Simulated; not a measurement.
# Ti2Se2, PBE +U: a self-consistent calculation at fixed positions

Program: an electronic-structure code (development build), plane waves with its own PAW datasets. The cell is a known structure type with other elements put in, at an estimated volume. It was generated, and needn't be a real material.

## Input

Lengths are in Å, energies in eV and positions fractional. Keys for the starting density, mixing and convergence are left out.

```yaml
crystal:
  lattice:
    - [2.7856893, 2.7856893, 0.0]
    - [-2.7856893, 2.7856893, 0.0]
    - [0.0, 0.0, 5.5713786]
  atoms:
    - { symbol: Ti, position: [0.0, 0.0, 0.0], spin: 2.0 }
    - { symbol: Ti, position: [0.5, 0.5, 0.5], spin: -2.0 }
    - { symbol: Se, position: [0.0, 0.0, 0.5] }
    - { symbol: Se, position: [0.5, 0.5, 0.0] }
kpoints:
  mp_grid: { grid: [5, 5, 3], shift: [0.0, 0.0, 0.5] }
magnetization:
  spin_polarized: true
scf:
  occupations: { method: fermi_dirac }
hamiltonian:
  pseudopotentials: { kind: paw }
  xc: pbe
  hubbard:
    projectors: all-electron-ortho-atomic
    sites: [{ species: Ti, l: d, u_eff: 2.3 }]
basis:
  ecutwfc: 420
```

## Result

- Free energy: -15938.0485 eV per cell, -3984.5121 eV per atom (its zero depends on the PAW datasets)
- Energy extrapolated to zero smearing: -15938.0481 eV per cell
- Valence electrons: 56
- k-points at the start of the run: 38 (the crystal's symmetry wasn't imposed)
- Spin: collinear
- Total spin moment of the cell: about 0.0 μB

Electrons near each atom are the smooth valence density's integral over a sphere (radii in Å: Ti 1.40, Se 1.40). The spheres may overlap, only waves up to 11 Å⁻¹ are summed, and the values aren't ionic charges. The spin moments are the program's own, from other spheres that don't overlap.

| Atom | Electrons | Spin moment, μB |
|---|---|---|
| Ti 1 | 10.59 | 1.58 |
| Ti 2 | 10.59 | -1.58 |
| Se 3 | 15.16 | 0.01 |
| Se 4 | 15.16 | -0.01 |

Long-wave Fourier components of the smooth valence density, as the integral over the cell of the density times exp(-iG·r), in electrons:

| h k l | d, Å | Re | Im |
|---|---|---|---|
| 0 1 1 | 3.217 | -7.50 | 0.00 |
| 0 1 -1 | 3.217 | -7.50 | 0.00 |
| 1 0 1 | 3.217 | -7.41 | 0.00 |
| 1 0 -1 | 3.217 | -7.51 | 0.00 |
| 0 0 2 | 2.786 | 34.4 | 0.00 |
| 1 1 0 | 2.786 | 34.5 | 0.00 |
| 1 -1 0 | 2.786 | 34.5 | 0.00 |
| 0 2 0 | 1.970 | 24.8 | 0.00 |
| 1 1 2 | 1.970 | 25.2 | 0.00 |
| 1 1 -2 | 1.970 | 24.8 | 0.00 |
| 1 -1 2 | 1.970 | 25.2 | 0.00 |
| 1 -1 -2 | 1.970 | 24.8 | 0.00 |
| 2 0 0 | 1.970 | 25.1 | 0.00 |
| 0 1 3 | 1.680 | -5.20 | 0.00 |

This state isn't known to be the ground state.
